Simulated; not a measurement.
# Al4La2, PBE: a self-consistent calculation at fixed positions

Program: an electronic-structure code (development build), plane waves with its own PAW datasets. The cell is a known structure type with other elements put in, then strained and with its atoms displaced. It was generated, and needn't be a real material.

## Input

Lengths are in Å, energies in eV and positions fractional. Keys for the starting density, mixing and convergence are left out.

```yaml
crystal:
  lattice:
    - [-0.020959, 3.998889, 4.136973]
    - [4.081844, -0.01288, 4.128894]
    - [4.079868, 3.988835, -0.010904]
  atoms:
    - { symbol: Al, position: [0.558809, 0.610605, 0.655902] }
    - { symbol: Al, position: [0.174264, 0.633524, 0.570995] }
    - { symbol: Al, position: [0.629615, 0.636774, 0.100362] }
    - { symbol: Al, position: [0.567453, 0.046413, 0.772692] }
    - { symbol: La, position: [0.959059, 0.983398, 0.025534] }
    - { symbol: La, position: [0.227283, 0.267648, 0.225361] }
kpoints:
  mp_grid: { grid: [4, 4, 4], shift: [0.0, 0.0, 0.0] }
magnetization:
  spin_polarized: false
scf:
  occupations: { method: fermi_dirac }
  lower_state_search: "off"
hamiltonian:
  pseudopotentials: { kind: paw }
  xc: pbe
basis:
  ecutwfc: 420
```

## Result

- Free energy: -14650.7439 eV per cell, -2441.7906 eV per atom (its zero depends on the PAW datasets)
- Energy extrapolated to zero smearing: -14650.6727 eV per cell
- Valence electrons: 34
- k-points at the start of the run: 36
- Spin: not polarised

Electrons near each atom are the smooth valence density's integral over a sphere (radii in Å: Al 1.40, La 1.40). The spheres may overlap, only waves up to 11 Å⁻¹ are summed, and the values aren't ionic charges.

| Atom | Electrons |
|---|---|
| Al 1 | 2.12 |
| Al 2 | 2.10 |
| Al 3 | 2.30 |
| Al 4 | 2.31 |
| La 5 | 8.33 |
| La 6 | 8.35 |

Long-wave Fourier components of the smooth valence density, as its integral over the cell times exp(-iG·r), in electrons:

| h k l | d, Å | Re | Im |
|---|---|---|---|
| 1 0 0 | 4.721 | 4.42 | -4.19 |
| 0 1 0 | 4.709 | 4.38 | -3.23 |
| 0 0 1 | 4.705 | 7.28 | -5.37 |
| 1 1 1 | 4.689 | 2.78 | 6.37 |
| 1 1 0 | 4.138 | -0.44 | 1.66 |
| 0 1 1 | 4.091 | 0.71 | -0.69 |
| 1 0 1 | 4.000 | -0.39 | -0.98 |
| 1 0 -1 | 2.916 | 6.79 | 2.59 |
| 1 2 1 | 2.903 | 7.32 | 0.97 |
| 0 1 -1 | 2.877 | 7.45 | -0.37 |
| 2 1 1 | 2.875 | 6.89 | 2.76 |
| 1 -1 0 | 2.868 | 7.10 | 1.81 |
| 1 1 2 | 2.852 | 6.70 | 1.01 |
| 2 1 0 | 2.489 | 2.00 | 4.32 |

This state isn't known to be the ground state.
